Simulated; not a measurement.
# As2Na6, r2SCAN: a self-consistent calculation at fixed positions

Program: an electronic-structure code (development build), plane waves with its own PAW datasets. The cell is a slab in vacuum. It was generated, and needn't be a real material.

## Input

Lengths are in Å, energies in eV and positions fractional. Keys for the starting density, mixing and convergence are left out.

```yaml
crystal:
  lattice:
    - [4.961479, 0.0, 0.0]
    - [-2.497292, -4.224439, 0.0]
    - [0.0, 0.0, 24.21010745]
  atoms:
    - { symbol: As, position: [0.634691, 0.340776, 0.4180219] }
    - { symbol: As, position: [0.363336, 0.689691, 0.57295694] }
    - { symbol: Na, position: [0.984659, 0.008809, 0.42787418] }
    - { symbol: Na, position: [0.023799, 0.962965, 0.58895155] }
    - { symbol: Na, position: [0.687159, 0.284033, 0.52754873] }
    - { symbol: Na, position: [0.337459, 0.65793, 0.35109303] }
    - { symbol: Na, position: [0.646505, 0.322211, 0.64890697] }
    - { symbol: Na, position: [0.349574, 0.651462, 0.47492253] }
kpoints:
  mp_grid: { grid: [4, 4, 1], shift: [0.0, 0.5, 0.0] }
magnetization:
  spin_polarized: false
scf:
  occupations: { method: fermi_dirac, width: 0.0364 }
  lower_state_search: "off"
hamiltonian:
  pseudopotentials: { kind: paw }
  xc: r2scan
efield:
  axis: 3
  dipole_correction: true
basis:
  ecutwfc: 500
```

## Result

- Free energy: -18663.1570 eV per cell, -2332.8946 eV per atom (its zero depends on the PAW datasets)
- Energy extrapolated to zero smearing: -18663.1570 eV per cell
- Valence electrons: 84
- k-points at the start of the run: 8
- Spin: not polarised

Electrons near each atom are the smooth valence density's integral over a sphere (radii in Å: As 1.40, Na 1.40). The spheres may overlap, only waves up to 11 Å⁻¹ are summed, and the values aren't ionic charges.

| Atom | Electrons |
|---|---|
| As 1 | 14.06 |
| As 2 | 14.11 |
| Na 3 | 8.37 |
| Na 4 | 8.39 |
| Na 5 | 8.43 |
| Na 6 | 8.18 |
| Na 7 | 8.18 |
| Na 8 | 8.51 |

Long-wave Fourier components of the smooth valence density, as the integral over the cell of the density times exp(-iG·r), in electrons:

| h k l | d, Å | Re | Im |
|---|---|---|---|
| 0 0 1 | 24.210 | -70.3 | 0.20 |
| 0 0 2 | 12.105 | 37.2 | -0.26 |
| 0 0 3 | 8.070 | -2.91 | 0.19 |
| 0 0 4 | 6.053 | -17.8 | -0.04 |
| 0 0 5 | 4.842 | 22.0 | -0.13 |
| 1 -1 0 | 4.286 | -9.89 | 0.28 |
| 1 0 0 | 4.271 | -17.2 | -0.08 |
| 0 1 0 | 4.224 | -9.75 | 0.73 |
| 1 -1 1 | 4.220 | 11.5 | -2.19 |
| 1 -1 -1 | 4.220 | 4.11 | 0.32 |
| 1 0 1 | 4.206 | 11.2 | 0.86 |
| 1 0 -1 | 4.206 | 15.8 | -0.73 |
| 0 1 1 | 4.162 | 8.38 | 2.00 |
| 0 1 -1 | 4.162 | 5.96 | -3.75 |

This state isn't known to be the ground state.
